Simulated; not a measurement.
# LuSe, r2SCAN: a self-consistent calculation at fixed positions

Program: an electronic-structure code (development build), plane waves with its own PAW datasets. The cell is a known structure type with other elements put in, then strained and with its atoms displaced. It was generated, and needn't be a real material.

## Input

Lengths are in Å, energies in eV and positions fractional. Keys for the starting density, mixing and convergence are left out.

```yaml
crystal:
  lattice:
    - [0.049474, 2.881192, 2.910443]
    - [3.008864, -0.013989, 2.973906]
    - [2.959448, 2.895239, 0.035427]
  atoms:
    - { symbol: Lu, position: [0.991851, 0.993922, 0.993041] }
    - { symbol: Se, position: [0.506695, 0.514467, 0.497414] }
kpoints:
  mp_grid: { grid: [5, 5, 5], shift: [0.0, 0.5, 0.5] }
magnetization:
  spin_polarized: false
scf:
  occupations: { method: fermi_dirac }
  lower_state_search: "off"
hamiltonian:
  pseudopotentials: { kind: paw }
  xc: r2scan
basis:
  ecutwfc: 500
```

## Result

- Free energy: -20225.1297 eV per cell, -10112.5648 eV per atom (its zero depends on the PAW datasets)
- Energy extrapolated to zero smearing: -20225.1065 eV per cell
- Valence electrons: 41
- k-points at the start of the run: 63
- Spin: not polarised

Electrons near each atom are the smooth valence density's integral over a sphere (radii in Å: Lu 1.40, Se 1.40). The spheres may overlap, only waves up to 11 Å⁻¹ are summed, and the values aren't ionic charges.

| Atom | Electrons |
|---|---|
| Lu 1 | 22.78 |
| Se 2 | 15.19 |

Long-wave Fourier components of the smooth valence density, as its integral over the cell times exp(-iG·r), in electrons:

| h k l | d, Å | Re | Im |
|---|---|---|---|
| 0 1 0 | 3.427 | 6.62 | 1.79 |
| 1 1 1 | 3.405 | 6.48 | 3.84 |
| 0 0 1 | 3.352 | 6.49 | 0.61 |
| 1 0 0 | 3.330 | 6.47 | 1.43 |
| 0 1 1 | 2.958 | 27.8 | 0.60 |
| 1 1 0 | 2.923 | 27.4 | 0.10 |
| 1 0 1 | 2.895 | 27.3 | 1.32 |
| 1 2 1 | 2.115 | 21.1 | 0.56 |
| 1 1 2 | 2.069 | 20.8 | 1.48 |
| 1 -1 0 | 2.069 | 21.0 | 0.56 |
| 0 1 -1 | 2.067 | 21.0 | -0.93 |
| 2 1 1 | 2.047 | 20.5 | 1.09 |
| 1 0 -1 | 2.045 | 20.8 | -0.37 |
| 0 2 1 | 1.796 | 4.31 | 2.47 |

This state isn't known to be the ground state.
